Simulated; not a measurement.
# Sc2Au2Si2, PBE: a self-consistent calculation at fixed positions

Program: an electronic-structure code (development build), plane waves with its own PAW datasets. The cell is strained, with displaced atoms. It was generated, and needn't be a real material.

## Input

Lengths are in Å, energies in eV and positions fractional. Keys for the starting density, mixing and convergence are left out.

```yaml
crystal:
  lattice:
    - [4.139473, 0.050734, -0.029078]
    - [-2.025799, 3.724397, 0.075836]
    - [-0.046965, 0.11432, 6.818793]
  atoms:
    - { symbol: Sc, position: [0.963278, 0.996523, 0.449636] }
    - { symbol: Au, position: [0.725145, 0.392296, 0.17619] }
    - { symbol: Au, position: [0.607726, 0.32196, 0.774569] }
    - { symbol: Sc, position: [0.926013, 0.980425, 0.991702] }
    - { symbol: Si, position: [0.289928, 0.604771, 0.274457] }
    - { symbol: Si, position: [0.327596, 0.585886, 0.673865] }
kpoints:
  mp_grid: { grid: [5, 5, 3], shift: [0.0, 0.0, 0.0] }
magnetization:
  spin_polarized: false
scf:
  occupations: { method: fermi_dirac }
  lower_state_search: "off"
hamiltonian:
  pseudopotentials: { kind: paw }
  xc: pbe
basis:
  ecutwfc: 420
```

## Result

- Free energy: -31843.6027 eV per cell, -5307.2671 eV per atom (its zero depends on the PAW datasets)
- Energy extrapolated to zero smearing: -31843.5789 eV per cell
- Valence electrons: 68
- k-points at the start of the run: 38
- Spin: not polarised

Electrons near each atom are the smooth valence density's integral over a sphere (radii in Å: Sc 1.40, Au 1.40, Si 1.40). The spheres may overlap, only waves up to 11 Å⁻¹ are summed, and the values aren't ionic charges.

| Atom | Electrons |
|---|---|
| Sc 1 | 9.66 |
| Au 2 | 18.33 |
| Au 3 | 18.25 |
| Sc 4 | 9.73 |
| Si 5 | 3.90 |
| Si 6 | 3.99 |

Long-wave Fourier components of the smooth valence density, as the integral over the cell of the density times exp(-iG·r), in electrons:

| h k l | d, Å | Re | Im |
|---|---|---|---|
| 0 0 1 | 6.816 | 8.82 | -1.19 |
| 0 1 0 | 3.747 | -4.86 | -18.0 |
| 1 0 0 | 3.661 | -0.19 | 23.8 |
| 1 -1 0 | 3.586 | 3.56 | -17.6 |
| 0 0 2 | 3.408 | -9.76 | -2.30 |
| 0 1 1 | 3.331 | 0.15 | -3.47 |
| 0 1 -1 | 3.238 | -8.53 | -6.52 |
| 1 0 1 | 3.229 | 1.20 | -0.84 |
| 1 0 -1 | 3.220 | -5.60 | 18.8 |
| 1 -1 -1 | 3.212 | -5.74 | -8.10 |
| 1 -1 1 | 3.137 | -0.28 | -4.87 |
| 0 1 2 | 2.564 | 17.1 | 21.4 |
| 1 -1 -2 | 2.506 | 18.7 | 9.12 |
| 1 0 2 | 2.499 | 21.9 | -4.74 |

This state isn't known to be the ground state.
